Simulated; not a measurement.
# Bi2Au3, a composed functional: a self-consistent calculation at fixed positions

Program: an electronic-structure code (development build), plane waves with its own PAW datasets. The cell is a known structure type with other elements put in, at an estimated volume. It was generated, and needn't be a real material.

## Input

Lengths are in Å, energies in eV and positions fractional. Keys for the starting density, mixing and convergence are left out.

```yaml
crystal:
  lattice:
    - [3.995677, 0.0, 0.0]
    - [-1.997838, 3.460363, 0.0]
    - [-1.997838, 1.153454, 8.99789]
  atoms:
    - { symbol: Bi, position: [0.188, 0.812, 0.564] }
    - { symbol: Bi, position: [0.598, 0.402, 0.794] }
    - { symbol: Au, position: [0.389, 0.611, 0.167] }
    - { symbol: Au, position: [0.8, 0.2, 0.4] }
    - { symbol: Au, position: [0.0, 0.0, 0.0] }
kpoints:
  mp_grid: { grid: [5, 5, 2], shift: [0.0, 0.0, 0.0] }
magnetization:
  spin_polarized: false
scf:
  occupations: { method: methfessel_paxton, width: 0.0168 }
  lower_state_search: "off"
hamiltonian:
  pseudopotentials: { kind: paw }
  xc: { exchange: r2scan, correlation: pbe }
basis:
  ecutwfc: 500
```

## Result

- Free energy: -64302.0199 eV per cell, -12860.4040 eV per atom (its zero depends on the PAW datasets)
- Energy extrapolated to zero smearing: -64302.0198 eV per cell
- Valence electrons: 87
- k-points at the start of the run: 18
- Spin: not polarised

Electrons near each atom are the smooth valence density's integral over a sphere (radii in Å: Bi 1.40, Au 1.40). The spheres may overlap, only waves up to 11 Å⁻¹ are summed, and the values aren't ionic charges.

| Atom | Electrons |
|---|---|
| Bi 1 | 12.93 |
| Bi 2 | 12.81 |
| Au 3 | 17.73 |
| Au 4 | 17.85 |
| Au 5 | 17.82 |

Long-wave Fourier components of the smooth valence density, as its integral over the cell times exp(-iG·r), in electrons:

| h k l | d, Å | Re | Im |
|---|---|---|---|
| 0 0 1 | 8.998 | 3.48 | -7.49 |
| 0 0 2 | 4.499 | 10.5 | -0.83 |
| 1 0 0 | 3.432 | 3.15 | 0.89 |
| 1 -1 -1 | 3.432 | 3.15 | -0.89 |
| 0 1 0 | 3.432 | 3.15 | -0.89 |
| 1 0 -1 | 3.352 | 1.37 | -5.72 |
| 1 -1 0 | 3.352 | 1.36 | 5.72 |
| 0 1 1 | 3.352 | 1.37 | 5.72 |
| 0 1 -1 | 3.079 | -1.77 | 4.26 |
| 1 0 1 | 3.079 | -1.77 | -4.26 |
| 1 -1 -2 | 3.079 | -1.79 | 4.25 |
| 0 0 3 | 2.999 | -5.04 | -9.02 |
| 1 0 -2 | 2.913 | 48.2 | -7.13 |
| 0 1 2 | 2.913 | 48.2 | 7.13 |

This state isn't known to be the ground state.
